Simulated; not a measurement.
# TbGeAg2, PBE: a self-consistent calculation at fixed positions

Program: an electronic-structure code (development build), plane waves with its own PAW datasets. The cell is a known structure type with other elements put in, then strained and with its atoms displaced. It was generated, and needn't be a real material.

## Input

Lengths are in Å, energies in eV and positions fractional. Keys for the starting density, mixing and convergence are left out.

```yaml
crystal:
  lattice:
    - [0.069372, 3.407538, 3.392151]
    - [3.54726, 0.003725, 3.457798]
    - [3.533137, 3.459061, 0.017848]
  atoms:
    - { symbol: Tb, position: [0.490973, 0.496286, 0.484135] }
    - { symbol: Ge, position: [0.994132, 0.990759, 0.002489] }
    - { symbol: Ag, position: [0.252532, 0.267036, 0.259137] }
    - { symbol: Ag, position: [0.75291, 0.750676, 0.76239] }
kpoints:
  mp_grid: { grid: [5, 5, 5], shift: [0.5, 0.5, 0.0] }
magnetization:
  spin_polarized: true
scf:
  occupations: { method: fermi_dirac, width: 0.0433 }
hamiltonian:
  pseudopotentials: { kind: paw }
  xc: pbe
basis:
  ecutwfc: 420
```

## Result

- Free energy: -29420.6687 eV per cell, -7355.1672 eV per atom (its zero depends on the PAW datasets)
- Energy extrapolated to zero smearing: -29420.6541 eV per cell
- Valence electrons: 71
- k-points at the start of the run: 63
- Spin: collinear
- Total spin moment of the cell: about 5.7 μB

Electrons near each atom are the smooth valence density's integral over a sphere (radii in Å: Tb 1.40, Ge 1.40, Ag 1.40). The spheres may overlap, only waves up to 11 Å⁻¹ are summed, and the values aren't ionic charges. The spin moments are the program's own, from other spheres that don't overlap.

| Atom | Electrons | Spin moment, μB |
|---|---|---|
| Tb 1 | 16.81 | 5.72 |
| Ge 2 | 12.74 | -0.05 |
| Ag 3 | 18.11 | -0.01 |
| Ag 4 | 18.10 | -0.01 |

Long-wave Fourier components of the smooth valence density, as its integral over the cell times exp(-iG·r), in electrons:

| h k l | d, Å | Re | Im |
|---|---|---|---|
| 1 1 1 | 4.018 | -1.39 | -1.79 |
| 0 1 0 | 4.013 | -4.32 | 0.41 |
| 0 0 1 | 3.991 | -2.37 | -1.58 |
| 1 0 0 | 3.913 | -2.63 | -0.37 |
| 0 1 1 | 3.504 | -4.44 | 5.48 |
| 1 0 1 | 3.431 | -4.59 | 4.55 |
| 1 1 0 | 3.415 | -4.50 | 4.00 |
| 1 2 1 | 2.476 | 38.9 | -1.04 |
| 1 1 2 | 2.472 | 38.7 | -1.21 |
| 0 1 -1 | 2.438 | 39.0 | 0.14 |
| 1 -1 0 | 2.432 | 39.0 | 0.95 |
| 1 0 -1 | 2.417 | 38.7 | 1.09 |
| 2 1 1 | 2.403 | 38.0 | -0.10 |
| 1 2 2 | 2.125 | -1.78 | -1.18 |

This state isn't known to be the ground state. An open f shell has many self-consistent states, and a run often ends in a higher one.
